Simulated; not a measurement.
# Ba2Ni2F8, PBE: a self-consistent calculation at fixed positions

Program: an electronic-structure code (development build), plane waves with its own PAW datasets. The cell is disordered. It was generated, and needn't be a real material.

## Input

Lengths are in Å, energies in eV and positions fractional. Keys for the starting density, mixing and convergence are left out.

```yaml
crystal:
  lattice:
    - [5.790928, -0.146349, -0.105998]
    - [0.304736, 5.794818, -0.762317]
    - [-1.820875, 0.293781, 5.689546]
  atoms:
    - { symbol: Ba, position: [0.553147, 0.247097, 0.269807] }
    - { symbol: Ba, position: [0.926405, 0.438546, 0.899291] }
    - { symbol: Ni, position: [0.297971, 0.00822, 0.599538] }
    - { symbol: Ni, position: [0.8876, 0.76721, 0.446735] }
    - { symbol: F, position: [0.260005, 0.729827, 0.297174] }
    - { symbol: F, position: [0.095818, 0.993018, 0.092833] }
    - { symbol: F, position: [0.080137, 0.246647, 0.341967] }
    - { symbol: F, position: [0.724661, 0.981359, 0.829416] }
    - { symbol: F, position: [0.460465, 0.580115, 0.904592] }
    - { symbol: F, position: [0.511825, 0.748436, 0.195827] }
    - { symbol: F, position: [0.207589, 0.789199, 0.842993] }
    - { symbol: F, position: [0.508734, 0.874495, 0.93838] }
kpoints:
  mp_grid: { grid: [4, 3, 3], shift: [0.5, 0.0, 0.5] }
magnetization:
  spin_polarized: false
scf:
  occupations: { method: fermi_dirac }
  lower_state_search: "off"
hamiltonian:
  pseudopotentials: { kind: paw }
  xc: pbe
basis:
  ecutwfc: 420
```

## Result

- Free energy: -30031.4223 eV per cell, -2502.6185 eV per atom (its zero depends on the PAW datasets)
- Energy extrapolated to zero smearing: -30031.1744 eV per cell
- Valence electrons: 112
- k-points at the start of the run: 18
- Spin: not polarised

Electrons near each atom are the smooth valence density's integral over a sphere (radii in Å: Ba 1.40, Ni 1.38, F 0.96). The spheres may overlap, only waves up to 11 Å⁻¹ are summed, and the values aren't ionic charges.

| Atom | Electrons |
|---|---|
| Ba 1 | 7.29 |
| Ba 2 | 7.30 |
| Ni 3 | 17.03 |
| Ni 4 | 16.97 |
| F 5 | 6.60 |
| F 6 | 6.60 |
| F 7 | 6.63 |
| F 8 | 6.59 |
| F 9 | 6.70 |
| F 10 | 6.64 |
| F 11 | 6.63 |
| F 12 | 6.68 |

Long-wave Fourier components of the smooth valence density, as its integral over the cell times exp(-iG·r), in electrons:

| h k l | d, Å | Re | Im |
|---|---|---|---|
| 0 1 0 | 5.828 | 24.7 | 27.7 |
| 0 0 1 | 5.639 | -3.58 | -2.79 |
| 1 0 0 | 5.483 | -0.52 | -13.9 |
| 1 0 -1 | 4.773 | -16.3 | 8.33 |
| 0 1 -1 | 4.240 | -8.31 | -8.59 |
| 1 -1 0 | 3.994 | -2.01 | -9.54 |
| 1 1 0 | 3.994 | -1.48 | -14.4 |
| 0 1 1 | 3.889 | -9.68 | 7.02 |
| 1 1 -1 | 3.833 | 12.2 | -3.53 |
| 1 -1 -1 | 3.567 | -12.3 | 35.5 |
| 1 0 1 | 3.420 | -11.1 | -2.81 |
| 1 -1 1 | 3.019 | -4.31 | 14.4 |
| 1 0 -2 | 2.918 | 24.3 | -2.48 |
| 0 2 0 | 2.914 | -7.46 | 6.80 |

This state isn't known to be the ground state.
